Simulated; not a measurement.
# Al3Er2Si2, PBE: a self-consistent calculation at fixed positions

Program: an electronic-structure code (development build), plane waves with its own PAW datasets. The cell matches entry 1535325 of the Crystallography Open Database, at 1.045 times its volume per atom.

## Input

Lengths are in Å, energies in eV and positions fractional. Keys for the starting density, mixing and convergence are left out.

```yaml
crystal:
  lattice:
    - [5.09619013, 2.03014502, 0.0]
    - [5.09619013, -2.03014502, 0.0]
    - [1.22911726, 0.0, -6.52490729]
  atoms:
    - { symbol: Al, position: [0.3052, 0.3052, 0.8659] }
    - { symbol: Al, position: [0.6948, 0.6948, 0.1341] }
    - { symbol: Er, position: [0.61937, 0.61937, 0.67742] }
    - { symbol: Er, position: [0.38063, 0.38063, 0.32258] }
    - { symbol: Si, position: [0.0936, 0.0936, 0.3617] }
    - { symbol: Si, position: [0.9064, 0.9064, 0.6383] }
    - { symbol: Al, position: [0.0, 0.0, 0.0] }
kpoints:
  mp_grid: { grid: [5, 5, 3], shift: [0.0, 0.0, 0.5] }
magnetization:
  spin_polarized: true
scf:
  occupations: { method: fermi_dirac }
hamiltonian:
  pseudopotentials: { kind: paw }
  xc: pbe
basis:
  ecutwfc: 420
```

## Result

- Free energy: -27062.0854 eV per cell, -3866.0122 eV per atom (its zero depends on the PAW datasets)
- Energy extrapolated to zero smearing: -27061.9439 eV per cell
- Valence electrons: 61
- k-points at the start of the run: 38 (the crystal's symmetry wasn't imposed)
- Spin: collinear
- Total spin moment of the cell: about 0.0 μB

Electrons near each atom are the smooth valence density's integral over a sphere (radii in Å: Al 1.40, Er 1.40, Si 1.40). The spheres may overlap, only waves up to 11 Å⁻¹ are summed, and the values aren't ionic charges. The spin moments are the program's own, from other spheres that don't overlap.

| Atom | Electrons | Spin moment, μB |
|---|---|---|
| Al 1 | 2.07 | 0.00 |
| Al 2 | 2.07 | 0.00 |
| Er 3 | 20.02 | -2.60 |
| Er 4 | 20.02 | 2.60 |
| Si 5 | 3.49 | 0.00 |
| Si 6 | 3.49 | 0.00 |
| Al 7 | 2.04 | 0.00 |

Long-wave Fourier components of the smooth valence density, as its integral over the cell times exp(-iG·r), in electrons:

| h k l | d, Å | Re | Im |
|---|---|---|---|
| 0 0 1 | 6.525 | -16.4 | 0.00 |
| 1 1 0 | 5.008 | 3.66 | 0.00 |
| 1 1 1 | 4.384 | 24.8 | 0.00 |
| 0 1 0 | 3.763 | -20.7 | 0.00 |
| 1 0 0 | 3.763 | -20.7 | 0.00 |
| 1 1 -1 | 3.659 | -27.6 | 0.00 |
| 0 1 1 | 3.362 | -10.3 | 0.00 |
| 1 0 1 | 3.362 | -10.3 | 0.00 |
| 0 0 2 | 3.263 | -18.6 | 0.00 |
| 0 1 -1 | 3.166 | 27.1 | 0.00 |
| 1 0 -1 | 3.166 | 27.1 | 0.00 |
| 1 1 2 | 2.999 | -22.2 | 0.00 |
| 1 2 0 | 2.579 | 16.4 | 0.00 |
| 2 1 0 | 2.579 | 16.4 | 0.00 |

This state isn't known to be the ground state. An open f shell has many self-consistent states, and a run often ends in a higher one.
